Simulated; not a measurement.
# SrSe, a composed functional: a self-consistent calculation at fixed positions

Program: an electronic-structure code (development build), plane waves with its own PAW datasets. The cell is a known structure type with other elements put in, then strained and with its atoms displaced. It was generated, and needn't be a real material.

## Input

Lengths are in Å, energies in eV and positions fractional. Keys for the starting density, mixing and convergence are left out.

```yaml
crystal:
  lattice:
    - [-0.091775, 3.051204, 2.988053]
    - [3.056066, -0.181127, 3.077404]
    - [2.97559, 3.06008, -0.10065]
  atoms:
    - { symbol: Sr, position: [0.984788, 0.999267, 0.013388] }
    - { symbol: Se, position: [0.470123, 0.561842, 0.448702] }
kpoints:
  mp_grid: { grid: [5, 5, 5], shift: [0.0, 0.0, 0.5] }
magnetization:
  spin_polarized: false
scf:
  occupations: { method: methfessel_paxton, width: 0.058 }
  lower_state_search: "off"
hamiltonian:
  pseudopotentials: { kind: paw }
  xc: { exchange: { slater: 0.2, rpw86: 0.8 }, correlation: vwn5 }
basis:
  ecutwfc: 420
```

## Result

- Free energy: -9103.0169 eV per cell, -4551.5085 eV per atom (its zero depends on the PAW datasets)
- Energy extrapolated to zero smearing: -9103.0169 eV per cell
- Valence electrons: 26
- k-points at the start of the run: 63
- Spin: not polarised

Electrons near each atom are the smooth valence density's integral over a sphere (radii in Å: Sr 1.40, Se 1.40). The spheres may overlap, only waves up to 11 Å⁻¹ are summed, and the values aren't ionic charges.

| Atom | Electrons |
|---|---|
| Sr 1 | 8.06 |
| Se 2 | 15.20 |

Long-wave Fourier components of the smooth valence density, as the integral over the cell of the density times exp(-iG·r), in electrons:

| h k l | d, Å | Re | Im |
|---|---|---|---|
| 0 1 0 | 3.707 | -5.78 | 4.76 |
| 0 0 1 | 3.583 | -6.03 | -4.36 |
| 1 0 0 | 3.571 | -6.45 | -1.75 |
| 1 1 1 | 3.432 | -6.48 | -1.36 |
| 1 0 1 | 3.138 | 14.8 | 5.62 |
| 1 1 0 | 3.079 | 15.8 | -1.78 |
| 0 1 1 | 3.058 | 15.9 | -1.12 |
| 0 1 -1 | 2.268 | 9.67 | -5.45 |
| 1 -1 0 | 2.254 | 10.3 | 5.02 |
| 1 0 -1 | 2.176 | 11.1 | -0.63 |
| 1 2 1 | 2.163 | 10.8 | -2.16 |
| 2 1 1 | 2.134 | 10.5 | 2.81 |
| 1 1 2 | 2.132 | 10.1 | 3.36 |
| 1 -1 1 | 1.947 | -2.46 | -5.86 |

This state isn't known to be the ground state.
